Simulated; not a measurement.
# LiZn15Se16, r2SCAN: a self-consistent calculation at fixed positions

Program: an electronic-structure code (development build), plane waves with its own PAW datasets. The cell is a crystal's, with a point defect. It was generated, and needn't be a real material.

## Input

Lengths are in Å, energies in eV and positions fractional. Keys for the starting density, mixing and convergence are left out.

```yaml
crystal:
  lattice:
    - [-5.74181181, 5.74181181, 5.74181181]
    - [5.74181181, -5.74181181, 5.74181181]
    - [5.74181181, 5.74181181, -5.74181181]
  atoms:
    - { symbol: Li, position: [0.0, 0.0, 0.0] }
    - { symbol: Zn, position: [0.0, 0.25, 0.75] }
    - { symbol: Zn, position: [0.0, 0.5, 0.5] }
    - { symbol: Zn, position: [0.0, 0.75, 0.25] }
    - { symbol: Zn, position: [0.25, 0.0, 0.75] }
    - { symbol: Zn, position: [0.25, 0.25, 0.5] }
    - { symbol: Zn, position: [0.25, 0.5, 0.25] }
    - { symbol: Zn, position: [0.25, 0.75, 0.0] }
    - { symbol: Zn, position: [0.5, 0.0, 0.5] }
    - { symbol: Zn, position: [0.5, 0.25, 0.25] }
    - { symbol: Zn, position: [0.5, 0.5, 0.0] }
    - { symbol: Zn, position: [0.5, 0.75, 0.75] }
    - { symbol: Zn, position: [0.75, 0.0, 0.25] }
    - { symbol: Zn, position: [0.75, 0.25, 0.0] }
    - { symbol: Zn, position: [0.75, 0.5, 0.75] }
    - { symbol: Zn, position: [0.75, 0.75, 0.5] }
    - { symbol: Se, position: [0.256778674, 0.256778674, 0.256778674], spin: 0.25 }
    - { symbol: Se, position: [0.25, 0.5, 0.0] }
    - { symbol: Se, position: [0.25, 0.75, 0.75] }
    - { symbol: Se, position: [0.25, 0.0, 0.5] }
    - { symbol: Se, position: [0.5, 0.25, 0.0] }
    - { symbol: Se, position: [0.5, 0.5, 0.75] }
    - { symbol: Se, position: [0.5, 0.75, 0.5] }
    - { symbol: Se, position: [0.5, 0.0, 0.25] }
    - { symbol: Se, position: [0.75, 0.25, 0.75] }
    - { symbol: Se, position: [0.75, 0.5, 0.5] }
    - { symbol: Se, position: [0.75, 0.75, 0.25] }
    - { symbol: Se, position: [0.743221326, 0.0, 0.0], spin: 0.25 }
    - { symbol: Se, position: [0.0, 0.25, 0.5] }
    - { symbol: Se, position: [0.0, 0.5, 0.25] }
    - { symbol: Se, position: [0.0, 0.743221326, 0.0], spin: 0.25 }
    - { symbol: Se, position: [0.0, 0.0, 0.743221326], spin: 0.25 }
kpoints:
  mp_grid: { grid: [3, 3, 3], shift: [0.5, 0.5, 0.5] }
magnetization:
  spin_polarized: true
scf:
  occupations: { method: fermi_dirac, width: 0.0137 }
hamiltonian:
  pseudopotentials: { kind: paw }
  xc: r2scan
basis:
  ecutwfc: 500
```

## Result

- Free energy: -137766.8042 eV per cell, -4305.2126 eV per atom (its zero depends on the PAW datasets)
- Energy extrapolated to zero smearing: -137766.7968 eV per cell
- Valence electrons: 439
- k-points at the start of the run: 4
- Spin: collinear

Electrons near each atom are the smooth valence density's integral over a sphere (radii in Å: Li 1.40, Zn 1.40, Se 1.40). The spheres may overlap, only waves up to 11 Å⁻¹ are summed, and the values aren't ionic charges. The spin moments are the program's own, from other spheres that don't overlap.

| Atom | Electrons | Spin moment, μB |
|---|---|---|
| Li 1 | 2.75 | 0.00 |
| Zn 2 | 11.23 | 0.00 |
| Zn 3 | 11.22 | 0.00 |
| Zn 4 | 11.23 | 0.00 |
| Zn 5 | 11.23 | 0.00 |
| Zn 6 | 11.23 | 0.00 |
| Zn 7 | 11.23 | 0.00 |
| Zn 8 | 11.23 | 0.00 |
| Zn 9 | 11.22 | 0.00 |
| Zn 10 | 11.23 | 0.00 |
| Zn 11 | 11.22 | 0.00 |
| Zn 12 | 11.23 | 0.00 |
| Zn 13 | 11.23 | 0.00 |
| Zn 14 | 11.23 | 0.00 |
| Zn 15 | 11.23 | 0.00 |
| Zn 16 | 11.23 | 0.00 |
| Se 17 | 15.10 | 0.02 |
| Se 18 | 15.12 | 0.01 |
| Se 19 | 15.12 | 0.01 |
| Se 20 | 15.12 | 0.01 |
| Se 21 | 15.12 | 0.01 |
| Se 22 | 15.12 | 0.01 |
| Se 23 | 15.12 | 0.01 |
| Se 24 | 15.12 | 0.01 |
| Se 25 | 15.12 | 0.01 |
| Se 26 | 15.12 | 0.01 |
| Se 27 | 15.12 | 0.01 |
| Se 28 | 15.10 | 0.02 |
| Se 29 | 15.12 | 0.01 |
| Se 30 | 15.12 | 0.01 |
| Se 31 | 15.10 | 0.02 |
| Se 32 | 15.10 | 0.02 |

Long-wave Fourier components of the smooth valence density, as its integral over the cell times exp(-iG·r), in electrons:

| h k l | d, Å | Re | Im |
|---|---|---|---|
| 0 0 1 | 8.120 | -9.76 | 0.00 |
| 0 1 0 | 8.120 | -9.76 | 0.00 |
| 0 1 -1 | 8.120 | -9.76 | 0.00 |
| 1 0 0 | 8.120 | -9.76 | 0.00 |
| 1 0 -1 | 8.120 | -9.76 | 0.00 |
| 1 -1 0 | 8.120 | -9.76 | 0.00 |
| 1 1 -1 | 5.742 | -10.6 | 0.00 |
| 1 -1 1 | 5.742 | -10.6 | 0.00 |
| 1 -1 -1 | 5.742 | -10.6 | 0.00 |
| 0 1 1 | 4.688 | -8.87 | 1.22 |
| 0 1 -2 | 4.688 | -8.87 | 1.22 |
| 0 2 -1 | 4.688 | -8.87 | -1.22 |
| 1 0 1 | 4.688 | -8.87 | 1.22 |
| 1 0 -2 | 4.688 | -8.87 | 1.22 |

This state isn't known to be the ground state.
